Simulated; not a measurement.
# Bi4Cl7Cu4S4, r2SCAN +U: a self-consistent calculation at fixed positions

Program: an electronic-structure code (development build), plane waves with its own PAW datasets. The cell is a crystal's, with a point defect. It was generated, and needn't be a real material.

## Input

Lengths are in Å, energies in eV and positions fractional. Keys for the starting density, mixing and convergence are left out.

```yaml
crystal:
  lattice:
    - [8.385593, 0.354009, -0.157978]
    - [1.811291, -6.136006, -0.317007]
    - [4.36389, -0.196181, -8.641006]
  atoms:
    - { symbol: Bi, position: [0.281667, 0.389876, 0.751802] }
    - { symbol: Bi, position: [0.773462, 0.395205, 0.754151] }
    - { symbol: Bi, position: [0.232721, 0.588292, 0.257199] }
    - { symbol: Bi, position: [0.721296, 0.585858, 0.25372] }
    - { symbol: Cl, position: [0.457285, 0.294561, 0.433862] }
    - { symbol: Cl, position: [0.959801, 0.292914, 0.44247] }
    - { symbol: Cl, position: [0.352476, 0.704778, 0.941166] }
    - { symbol: Cl, position: [0.854319, 0.708597, 0.940472] }
    - { symbol: Cl, position: [0.041816, 0.708134, 0.561179] }
    - { symbol: Cl, position: [0.141108, 0.288717, 0.072563] }
    - { symbol: Cl, position: [0.64536, 0.298249, 0.059485] }
    - { symbol: Cu, position: [0.253156, 0.992185, 0.495101], spin: 1.0 }
    - { symbol: Cu, position: [0.749885, 0.995951, 0.506012], spin: 1.0 }
    - { symbol: Cu, position: [0.993339, 0.994688, 0.996485], spin: 1.0 }
    - { symbol: Cu, position: [0.498585, 0.003997, 0.996947], spin: 1.0 }
    - { symbol: S, position: [0.094796, 0.124576, 0.750978] }
    - { symbol: S, position: [0.59676, 0.120766, 0.749368] }
    - { symbol: S, position: [0.402084, 0.871777, 0.250321] }
    - { symbol: S, position: [0.905354, 0.876296, 0.250724] }
kpoints:
  mp_grid: { grid: [3, 3, 2], shift: [0.5, 0.5, 0.5] }
magnetization:
  spin_polarized: true
scf:
  occupations: { method: gaussian, width: 0.0101 }
hamiltonian:
  pseudopotentials: { kind: paw }
  xc: r2scan
  hubbard:
    projectors: all-electron-ortho-atomic
    sites: [{ species: Cu, l: d, u_eff: 4.49 }]
basis:
  ecutwfc: 500
```

## Result

- Free energy: -87386.4996 eV per cell, -4599.2895 eV per atom (its zero depends on the PAW datasets)
- Energy extrapolated to zero smearing: -87386.4996 eV per cell
- Valence electrons: 209
- k-points at the start of the run: 9
- Spin: collinear

Electrons near each atom are the smooth valence density's integral over a sphere (radii in Å: Bi 1.40, Cl 1.28, Cu 1.40, S 1.32). The spheres may overlap, only waves up to 11 Å⁻¹ are summed, and the values aren't ionic charges. The spin moments are the program's own, from other spheres that don't overlap.

| Atom | Electrons | Spin moment, μB |
|---|---|---|
| Bi 1 | 12.58 | 0.01 |
| Bi 2 | 12.61 | 0.02 |
| Bi 3 | 12.57 | 0.00 |
| Bi 4 | 12.53 | -0.01 |
| Cl 5 | 6.22 | 0.00 |
| Cl 6 | 6.22 | 0.00 |
| Cl 7 | 6.20 | 0.00 |
| Cl 8 | 6.20 | 0.00 |
| Cl 9 | 6.22 | 0.00 |
| Cl 10 | 6.19 | 0.00 |
| Cl 11 | 6.22 | 0.00 |
| Cu 12 | 18.34 | 0.00 |
| Cu 13 | 18.33 | 0.00 |
| Cu 14 | 18.58 | 0.00 |
| Cu 15 | 18.56 | 0.00 |
| S 16 | 5.41 | 0.00 |
| S 17 | 5.45 | 0.00 |
| S 18 | 5.42 | 0.00 |
| S 19 | 5.33 | 0.00 |

Long-wave Fourier components of the smooth valence density, as its integral over the cell times exp(-iG·r), in electrons:

| h k l | d, Å | Re | Im |
|---|---|---|---|
| 0 0 1 | 8.531 | 5.59 | -2.07 |
| 1 0 1 | 7.388 | -6.83 | 5.33 |
| 1 0 0 | 7.309 | 4.46 | -1.14 |
| 0 1 0 | 6.188 | 33.1 | -6.71 |
| 1 1 1 | 5.491 | -3.69 | -4.93 |
| 0 1 1 | 5.240 | 24.0 | 6.69 |
| 1 1 0 | 5.199 | 1.49 | 6.57 |
| 0 1 -1 | 4.806 | -25.0 | -0.06 |
| 1 0 2 | 4.693 | 6.01 | -4.09 |
| 1 0 -1 | 4.632 | -3.18 | 0.27 |
| 1 -1 0 | 4.357 | -2.01 | -4.84 |
| 0 0 2 | 4.265 | 33.1 | 6.39 |
| 1 -1 1 | 4.237 | 4.68 | 1.77 |
| 1 1 2 | 4.195 | 4.19 | 6.08 |

This state isn't known to be the ground state.
